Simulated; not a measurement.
# V2, r2SCAN: a self-consistent calculation at fixed positions

Program: an electronic-structure code (development build), plane waves with its own PAW datasets. The cell is a known structure type with other elements put in, at an estimated volume. It was generated, and needn't be a real material.

## Input

Lengths are in Å, energies in eV and positions fractional. Keys for the starting density, mixing and convergence are left out.

```yaml
crystal:
  lattice:
    - [1.890741, 1.890741, 3.781482]
    - [3.781482, 1.890741, 1.890741]
    - [1.890741, 3.781482, 1.890741]
  atoms:
    - { symbol: V, position: [0.0, 0.0, 0.0], spin: 2.0 }
    - { symbol: V, position: [0.5, 0.5, 0.5], spin: 2.0 }
kpoints:
  mp_grid: { grid: [8, 8, 8], shift: [0.0, 0.0, 0.0] }
magnetization:
  spin_polarized: true
scf:
  occupations: { method: fermi_dirac, width: 0.0155 }
hamiltonian:
  pseudopotentials: { kind: paw }
  xc: r2scan
basis:
  ecutwfc: 500
```

## Result

- Free energy: -5833.6331 eV per cell, -2916.8165 eV per atom (its zero depends on the PAW datasets)
- Energy extrapolated to zero smearing: -5833.6317 eV per cell
- Valence electrons: 26
- k-points at the start of the run: 65
- Spin: collinear
- Total spin moment of the cell: about 0.1 μB

Electrons near each atom are the smooth valence density's integral over a sphere (radii in Å: V 1.40). The spheres may overlap, only waves up to 11 Å⁻¹ are summed, and the values aren't ionic charges. The spin moments are the program's own, from other spheres that don't overlap.

| Atom | Electrons | Spin moment, μB |
|---|---|---|
| V 1 | 12.48 | 0.03 |
| V 2 | 12.48 | 0.03 |

Long-wave Fourier components of the smooth valence density, as its integral over the cell times exp(-iG·r), in electrons:

| h k l | d, Å | Re | Im |
|---|---|---|---|
| 0 1 1 | 2.183 | 12.4 | 0.00 |
| 1 1 0 | 2.183 | 12.4 | 0.00 |
| 2 2 2 | 2.183 | 12.4 | 0.00 |
| 1 0 1 | 2.183 | 12.4 | 0.00 |
| 1 2 1 | 1.891 | 10.5 | 0.00 |
| 2 1 1 | 1.891 | 10.5 | 0.00 |
| 1 1 2 | 1.891 | 10.5 | 0.00 |
| 3 3 2 | 1.337 | 6.00 | 0.00 |
| 1 -1 0 | 1.337 | 6.00 | 0.00 |
| 2 3 3 | 1.337 | 6.00 | 0.00 |
| 0 1 -1 | 1.337 | 6.00 | 0.00 |
| 1 0 -1 | 1.337 | 6.00 | 0.00 |
| 3 2 3 | 1.337 | 6.00 | 0.00 |
| 2 3 1 | 1.140 | 3.78 | 0.00 |

This state isn't known to be the ground state.
